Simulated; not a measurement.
# Li2O2CuZn3Sc3, r2SCAN: a self-consistent calculation at fixed positions

Program: an electronic-structure code (development build), plane waves with its own PAW datasets. The cell is a stack of two films. It was generated, and needn't be a real material.

## Input

Lengths are in Å, energies in eV and positions fractional. Keys for the starting density, mixing and convergence are left out.

```yaml
crystal:
  lattice:
    - [4.173023, -0.041126, 0.007477]
    - [0.349291, 2.951366, 0.03393]
    - [0.023228, 0.145221, 13.123373]
  atoms:
    - { symbol: Li, position: [0.133463, 0.651055, 0.087384] }
    - { symbol: Li, position: [0.096256, 0.157586, 0.221828] }
    - { symbol: O, position: [0.37319, 0.544342, 0.169894] }
    - { symbol: O, position: [0.882968, 0.341693, 0.090211] }
    - { symbol: Cu, position: [0.60712, 0.945628, 0.13984] }
    - { symbol: Zn, position: [0.149551, 0.36736, 0.36068] }
    - { symbol: Zn, position: [0.157354, 0.412521, 0.575661] }
    - { symbol: Zn, position: [0.195588, 0.482237, 0.778715] }
    - { symbol: Sc, position: [0.719597, 0.896122, 0.475982] }
    - { symbol: Sc, position: [0.666923, 0.902762, 0.688684] }
    - { symbol: Sc, position: [0.736483, 0.873787, 0.89681] }
kpoints:
  mp_grid: { grid: [4, 6, 2], shift: [0.0, 0.5, 0.5] }
magnetization:
  spin_polarized: false
scf:
  occupations: { method: fermi_dirac }
  lower_state_search: "off"
hamiltonian:
  pseudopotentials: { kind: paw }
  xc: r2scan
total_charge: 1
basis:
  ecutwfc: 500
```

## Result

- Free energy: -24584.3573 eV per cell, -2234.9416 eV per atom (its zero depends on the PAW datasets)
- Energy extrapolated to zero smearing: -24584.2275 eV per cell
- Valence electrons: 105
- k-points at the start of the run: 24
- Spin: not polarised

Electrons near each atom are the smooth valence density's integral over a sphere (radii in Å: Li 1.40, O 0.95, Cu 1.40, Zn 1.40, Sc 1.40). The spheres may overlap, only waves up to 11 Å⁻¹ are summed, and the values aren't ionic charges.

| Atom | Electrons |
|---|---|
| Li 1 | 6.93 |
| Li 2 | 3.98 |
| O 3 | 5.90 |
| O 4 | 5.75 |
| Cu 5 | 19.86 |
| Zn 6 | 11.16 |
| Zn 7 | 11.41 |
| Zn 8 | 11.43 |
| Sc 9 | 9.53 |
| Sc 10 | 9.64 |
| Sc 11 | 9.39 |

Long-wave Fourier components of the smooth valence density, as its integral over the cell times exp(-iG·r), in electrons:

| h k l | d, Å | Re | Im |
|---|---|---|---|
| 0 0 1 | 13.121 | 0.88 | -4.58 |
| 0 0 2 | 6.560 | -6.35 | -19.7 |
| 0 0 3 | 4.374 | -22.7 | -16.2 |
| 1 0 0 | 4.149 | -0.70 | 4.05 |
| 1 0 1 | 3.957 | -9.10 | 18.2 |
| 1 0 -1 | 3.955 | -11.6 | 6.72 |
| 1 0 2 | 3.508 | 12.1 | 24.3 |
| 1 0 -2 | 3.505 | -2.18 | -2.54 |
| 0 0 4 | 3.280 | -23.4 | 2.17 |
| 1 0 3 | 3.012 | 15.3 | -5.12 |
| 1 0 -3 | 3.009 | 9.47 | -10.9 |
| 0 1 0 | 2.954 | -0.31 | 2.36 |
| 0 1 1 | 2.896 | 3.74 | 1.16 |
| 0 1 -1 | 2.868 | 13.7 | 13.9 |

This state isn't known to be the ground state.
